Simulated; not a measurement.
# Si2Pt2Tl, HSE06: a self-consistent calculation at fixed positions

Program: an electronic-structure code (development build), plane waves with its own PAW datasets. The cell is a known structure type with other elements put in, at an estimated volume. It was generated, and needn't be a real material.

## Input

Lengths are in Å, energies in eV and positions fractional. Keys for the starting density, mixing and convergence are left out.

```yaml
crystal:
  lattice:
    - [0.0, 4.292992, 0.0]
    - [4.292992, 0.0, 0.0]
    - [2.146496, 2.146496, -4.920853]
  atoms:
    - { symbol: Si, position: [0.375, 0.375, 0.25] }
    - { symbol: Si, position: [0.625, 0.625, 0.75] }
    - { symbol: Pt, position: [0.75, 0.25, 0.5] }
    - { symbol: Pt, position: [0.25, 0.75, 0.5] }
    - { symbol: Tl, position: [0.0, 0.0, 0.0] }
kpoints:
  mp_grid: { grid: [3, 3, 2], shift: [0, 0, 0] }
magnetization:
  spin_polarized: false
scf:
  occupations: { method: fermi_dirac }
hamiltonian:
  pseudopotentials: { kind: paw }
  xc: hse06
basis:
  ecutwfc: 420
```

## Result

The hybrid ran on the mesh above. Its free energy and density were then corrected to a 5×5×4 mesh, by adding the change that a PBE run showed between the two meshes.

- Free energy: -37772.4651 eV per cell, -7554.4930 eV per atom (its zero depends on the PAW datasets)
- Valence electrons: 57
- k-points at the start of the run: 8
- Spin: not polarised

Electrons near each atom are the smooth valence density's integral over a sphere (radii in Å: Si 1.40, Pt 1.40, Tl 1.40). The spheres may overlap, only waves up to 11 Å⁻¹ are summed, and the values aren't ionic charges.

| Atom | Electrons |
|---|---|
| Si 1 | 3.57 |
| Si 2 | 3.57 |
| Pt 3 | 17.16 |
| Pt 4 | 17.16 |
| Tl 5 | 11.25 |

Long-wave Fourier components of the smooth valence density, as its integral over the cell times exp(-iG·r), in electrons:

| h k l | d, Å | Re | Im |
|---|---|---|---|
| 0 0 1 | 4.921 | -19.5 | 0.00 |
| 0 1 0 | 3.935 | 6.16 | 0.00 |
| 0 1 1 | 3.935 | 6.15 | 0.00 |
| 1 0 0 | 3.935 | 6.16 | 0.00 |
| 1 0 1 | 3.935 | 6.15 | 0.00 |
| 1 1 1 | 3.036 | -12.9 | 0.00 |
| 1 -1 0 | 3.036 | -12.9 | 0.00 |
| 0 1 2 | 2.607 | 6.69 | 0.00 |
| 0 1 -1 | 2.607 | 6.69 | 0.00 |
| 1 0 2 | 2.607 | 6.69 | 0.00 |
| 1 0 -1 | 2.607 | 6.69 | 0.00 |
| 1 1 0 | 2.584 | 24.3 | 0.00 |
| 1 1 2 | 2.584 | 24.4 | 0.00 |
| 1 -1 1 | 2.584 | 24.3 | 0.00 |

This state isn't known to be the ground state.
